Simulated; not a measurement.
# SeBe, a composed functional: a self-consistent calculation at fixed positions

Program: an electronic-structure code (development build), plane waves with its own PAW datasets. The cell is a crystal's, with a point defect. It was generated, and needn't be a real material.

## Input

Lengths are in Å, energies in eV and positions fractional. Keys for the starting density, mixing and convergence are left out.

```yaml
crystal:
  lattice:
    - [0.00112, 2.50876, 2.515765]
    - [2.514898, 0.000742, 2.516143]
    - [2.513758, 2.507997, 0.001883]
  atoms:
    - { symbol: Se, position: [0.021916, 0.999126, 0.99925] }
    - { symbol: Be, position: [0.245472, 0.257763, 0.235123] }
kpoints:
  mp_grid: { grid: [6, 6, 6], shift: [0.0, 0.0, 0.0] }
magnetization:
  spin_polarized: false
scf:
  occupations: { method: fermi_dirac }
  lower_state_search: "off"
hamiltonian:
  pseudopotentials: { kind: paw }
  xc: { exchange: r2scan, correlation: pbe }
basis:
  ecutwfc: 500
```

## Result

- Free energy: -5572.9697 eV per cell, -2786.4848 eV per atom (its zero depends on the PAW datasets)
- Energy extrapolated to zero smearing: -5572.9697 eV per cell
- Valence electrons: 18
- k-points at the start of the run: 112
- Spin: not polarised

Electrons near each atom are the smooth valence density's integral over a sphere (radii in Å: Se 1.40, Be 1.31). The spheres may overlap, only waves up to 11 Å⁻¹ are summed, and the values aren't ionic charges.

| Atom | Electrons |
|---|---|
| Se 1 | 15.45 |
| Be 2 | 2.36 |

Long-wave Fourier components of the smooth valence density, as its integral over the cell times exp(-iG·r), in electrons:

| h k l | d, Å | Re | Im |
|---|---|---|---|
| 1 1 1 | 2.902 | 10.6 | -0.85 |
| 0 1 0 | 2.901 | 10.7 | -0.45 |
| 1 0 0 | 2.901 | 10.6 | -1.98 |
| 0 0 1 | 2.899 | 10.8 | -0.46 |
| 1 1 0 | 2.515 | 9.24 | -1.27 |
| 0 1 1 | 2.514 | 9.32 | 0.08 |
| 1 0 1 | 2.508 | 9.22 | -1.32 |
| 1 2 1 | 1.779 | 6.73 | -0.83 |
| 1 0 -1 | 1.777 | 6.76 | -0.97 |
| 2 1 1 | 1.776 | 6.56 | -1.78 |
| 1 -1 0 | 1.776 | 6.74 | -0.97 |
| 1 1 2 | 1.776 | 6.73 | -0.83 |
| 0 1 -1 | 1.775 | 6.80 | 0.00 |
| 2 2 1 | 1.517 | 5.43 | -1.32 |

This state isn't known to be the ground state.
